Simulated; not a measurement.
# Os4Ho6Si4, PBE: a self-consistent calculation at fixed positions

Program: an electronic-structure code (development build), plane waves with its own PAW datasets. The cell is a known structure type with other elements put in, at an estimated volume. It was generated, and needn't be a real material.

## Input

Lengths are in Å, energies in eV and positions fractional. Keys for the starting density, mixing and convergence are left out.

```yaml
crystal:
  lattice:
    - [3.996335, 0.0, 0.0]
    - [1.998168, -5.166587, 0.0]
    - [0.0, 0.0, -12.949437]
  atoms:
    - { symbol: Os, position: [0.81472, 0.37056, 0.75] }
    - { symbol: Os, position: [0.18528, 0.62944, 0.25] }
    - { symbol: Ho, position: [0.5176, 0.9648, 0.75] }
    - { symbol: Ho, position: [0.4824, 0.0352, 0.25] }
    - { symbol: Si, position: [0.9393, 0.1214, 0.9112] }
    - { symbol: Si, position: [0.0607, 0.8786, 0.4112] }
    - { symbol: Si, position: [0.0607, 0.8786, 0.0888] }
    - { symbol: Si, position: [0.9393, 0.1214, 0.5888] }
    - { symbol: Os, position: [0.5, 0.0, 0.0] }
    - { symbol: Os, position: [0.5, 0.0, 0.5] }
    - { symbol: Ho, position: [0.22592, 0.54816, 0.89607] }
    - { symbol: Ho, position: [0.77408, 0.45184, 0.39607] }
    - { symbol: Ho, position: [0.77408, 0.45184, 0.10393] }
    - { symbol: Ho, position: [0.22592, 0.54816, 0.60393] }
kpoints:
  mp_grid: { grid: [5, 4, 2], shift: [0.0, 0.0, 0.5] }
magnetization:
  spin_polarized: false
scf:
  occupations: { method: fermi_dirac }
  lower_state_search: "off"
hamiltonian:
  pseudopotentials: { kind: paw }
  xc: pbe
basis:
  ecutwfc: 420
```

## Result

- Free energy: -115990.2435 eV per cell, -8285.0174 eV per atom (its zero depends on the PAW datasets)
- Energy extrapolated to zero smearing: -115988.3299 eV per cell
- Valence electrons: 206
- k-points at the start of the run: 11
- Spin: not polarised

Electrons near each atom are the smooth valence density's integral over a sphere (radii in Å: Os 1.40, Ho 1.40, Si 1.40). The spheres may overlap, only waves up to 11 Å⁻¹ are summed, and the values aren't ionic charges.

| Atom | Electrons |
|---|---|
| Os 1 | 15.02 |
| Os 2 | 15.02 |
| Ho 3 | 19.08 |
| Ho 4 | 19.08 |
| Si 5 | 3.93 |
| Si 6 | 3.93 |
| Si 7 | 3.93 |
| Si 8 | 3.93 |
| Os 9 | 15.12 |
| Os 10 | 15.12 |
| Ho 11 | 19.08 |
| Ho 12 | 19.08 |
| Ho 13 | 19.08 |
| Ho 14 | 19.08 |

Long-wave Fourier components of the smooth valence density, as its integral over the cell times exp(-iG·r), in electrons:

| h k l | d, Å | Re | Im |
|---|---|---|---|
| 0 0 2 | 6.475 | -12.4 | 0.00 |
| 0 1 0 | 5.167 | -17.1 | 0.00 |
| 0 1 1 | 4.799 | 2.18 | 0.00 |
| 0 1 -1 | 4.799 | -2.18 | 0.00 |
| 0 1 2 | 4.038 | -5.57 | 0.00 |
| 0 1 -2 | 4.038 | -5.57 | 0.00 |
| 1 0 0 | 3.727 | -28.3 | 0.00 |
| 1 1 0 | 3.727 | -28.3 | 0.00 |
| 1 0 1 | 3.582 | 12.0 | 0.00 |
| 1 0 -1 | 3.582 | -12.0 | 0.00 |
| 1 1 1 | 3.582 | -12.0 | 0.00 |
| 1 1 -1 | 3.582 | 12.0 | 0.00 |
| 0 1 3 | 3.312 | -20.5 | 0.00 |
| 0 1 -3 | 3.312 | 20.5 | 0.00 |

This state isn't known to be the ground state.
